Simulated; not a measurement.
# Be4Co4, PBE: a self-consistent calculation at fixed positions

Program: an electronic-structure code (development build), plane waves with its own PAW datasets. The cell is disordered. It was generated, and needn't be a real material.

## Input

Lengths are in Å, energies in eV and positions fractional. Keys for the starting density, mixing and convergence are left out.

```yaml
crystal:
  lattice:
    - [4.186208, -1.032713, -0.447462]
    - [-0.147562, 4.213457, 0.236063]
    - [-0.076098, -0.615118, 4.546978]
  atoms:
    - { symbol: Be, position: [0.126309, 0.960436, 0.660411] }
    - { symbol: Be, position: [0.550652, 0.86275, 0.798466] }
    - { symbol: Be, position: [0.505228, 0.332661, 0.435767] }
    - { symbol: Be, position: [0.174967, 0.955906, 0.110074] }
    - { symbol: Co, position: [0.698598, 0.918547, 0.306285] }
    - { symbol: Co, position: [0.077933, 0.486483, 0.831204] }
    - { symbol: Co, position: [0.555825, 0.356899, 0.972285] }
    - { symbol: Co, position: [0.083017, 0.510992, 0.334244] }
kpoints:
  mp_grid: { grid: [4, 5, 4], shift: [0.5, 0.5, 0.0] }
magnetization:
  spin_polarized: false
scf:
  occupations: { method: fermi_dirac }
  lower_state_search: "off"
hamiltonian:
  pseudopotentials: { kind: paw }
  xc: pbe
basis:
  ecutwfc: 420
```

## Result

- Free energy: -20874.7314 eV per cell, -2609.3414 eV per atom (its zero depends on the PAW datasets)
- Energy extrapolated to zero smearing: -20874.5589 eV per cell
- Valence electrons: 76
- k-points at the start of the run: 40
- Spin: not polarised

Electrons near each atom are the smooth valence density's integral over a sphere (radii in Å: Be 1.31, Co 1.39). The spheres may overlap, only waves up to 11 Å⁻¹ are summed, and the values aren't ionic charges.

| Atom | Electrons |
|---|---|
| Be 1 | 2.36 |
| Be 2 | 2.22 |
| Be 3 | 2.26 |
| Be 4 | 2.47 |
| Co 5 | 16.81 |
| Co 6 | 17.07 |
| Co 7 | 17.09 |
| Co 8 | 16.97 |

Long-wave Fourier components of the smooth valence density, as its integral over the cell times exp(-iG·r), in electrons:

| h k l | d, Å | Re | Im |
|---|---|---|---|
| 0 0 1 | 4.546 | 8.74 | -10.3 |
| 1 0 0 | 4.138 | 6.20 | 3.22 |
| 0 1 0 | 4.034 | -22.6 | -3.94 |
| 1 -1 0 | 3.418 | -16.0 | 12.1 |
| 1 0 -1 | 3.248 | -20.8 | -1.70 |
| 0 1 -1 | 3.190 | -19.7 | -1.01 |
| 1 0 1 | 2.902 | 0.07 | 2.03 |
| 0 1 1 | 2.870 | -2.20 | -22.9 |
| 1 -1 -1 | 2.736 | -8.19 | -13.3 |
| 1 -1 1 | 2.728 | 14.5 | -15.5 |
| 1 1 0 | 2.548 | -18.3 | 24.4 |
| 1 1 -1 | 2.364 | 3.86 | -6.28 |
| 0 0 2 | 2.273 | -8.89 | 28.6 |
| 1 1 1 | 2.103 | 17.4 | 9.26 |

This state isn't known to be the ground state.
